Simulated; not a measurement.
# Ni2O6La2, r2SCAN +U: a self-consistent calculation at fixed positions

Program: an electronic-structure code (development build), plane waves with its own PAW datasets. The cell is a known structure type with other elements put in, at an estimated volume. It was generated, and needn't be a real material.

## Input

Lengths are in Å, energies in eV and positions fractional. Keys for the starting density, mixing and convergence are left out.

```yaml
crystal:
  lattice:
    - [3.92547933, 3.92547933, 0.0]
    - [0.0, 3.92547933, 3.92547933]
    - [3.92547933, 0.0, 3.92547933]
  atoms:
    - { symbol: Ni, position: [0.25, 0.25, 0.25], spin: 2.0 }
    - { symbol: Ni, position: [0.75, 0.75, 0.75], spin: -2.0 }
    - { symbol: O, position: [0.0, 0.5, 0.5], spin: 0.0 }
    - { symbol: O, position: [0.5, 0.0, 0.0], spin: 0.0 }
    - { symbol: O, position: [0.0, 0.5, 0.0], spin: 0.0 }
    - { symbol: O, position: [0.5, 0.0, 0.5], spin: 0.0 }
    - { symbol: O, position: [0.0, 0.0, 0.5], spin: 0.0 }
    - { symbol: O, position: [0.5, 0.5, 0.0], spin: 0.0 }
    - { symbol: La, position: [0.0, 0.0, 0.0], spin: 0.0 }
    - { symbol: La, position: [0.5, 0.5, 0.5], spin: 0.0 }
kpoints:
  mp_grid: { grid: [4, 4, 4], shift: [0.0, 0.0, 0.0] }
magnetization:
  spin_polarized: true
scf:
  occupations: { method: fermi_dirac, width: 0.0126 }
hamiltonian:
  pseudopotentials: { kind: paw }
  xc: r2scan
  hubbard:
    projectors: all-electron-ortho-atomic
    sites: [{ species: Ni, l: d, u_eff: 1.19 }]
total_charge: 2
basis:
  ecutwfc: 500
```

## Result

- Free energy: -27661.0566 eV per cell, -2766.1057 eV per atom (its zero depends on the PAW datasets)
- Energy extrapolated to zero smearing: -27661.0543 eV per cell
- Valence electrons: 92
- k-points at the start of the run: 8
- Spin: collinear
- Total spin moment of the cell: about 0.0 μB

Electrons near each atom are the smooth valence density's integral over a sphere (radii in Å: Ni 1.38, O 0.95, La 1.40). The spheres may overlap, only waves up to 11 Å⁻¹ are summed, and the values aren't ionic charges. The spin moments are the program's own, from other spheres that don't overlap.

| Atom | Electrons | Spin moment, μB |
|---|---|---|
| Ni 1 | 18.03 | -1.03 |
| Ni 2 | 18.03 | -1.03 |
| O 3 | 5.56 | 0.35 |
| O 4 | 5.56 | 0.35 |
| O 5 | 5.56 | 0.35 |
| O 6 | 5.56 | 0.35 |
| O 7 | 5.56 | 0.35 |
| O 8 | 5.56 | 0.35 |
| La 9 | 7.87 | -0.02 |
| La 10 | 7.87 | -0.02 |

Long-wave Fourier components of the smooth valence density, as its integral over the cell times exp(-iG·r), in electrons:

| h k l | d, Å | Re | Im |
|---|---|---|---|
| 1 0 1 | 3.925 | -28.3 | 0.00 |
| 1 1 0 | 3.925 | -28.3 | 0.00 |
| 0 1 1 | 3.925 | -28.3 | 0.00 |
| 1 2 1 | 2.776 | 24.0 | 0.00 |
| 1 -1 0 | 2.776 | 24.0 | 0.00 |
| 0 1 -1 | 2.776 | 24.0 | 0.00 |
| 1 0 -1 | 2.776 | 24.0 | 0.00 |
| 1 1 2 | 2.776 | 24.0 | 0.00 |
| 2 1 1 | 2.776 | 24.0 | 0.00 |
| 0 2 0 | 2.266 | 2.43 | 0.00 |
| 0 0 2 | 2.266 | 2.43 | 0.00 |
| 2 0 0 | 2.266 | 2.43 | 0.00 |
| 2 2 2 | 2.266 | 2.43 | 0.00 |
| 2 0 2 | 1.963 | 40.4 | 0.00 |

This state isn't known to be the ground state.
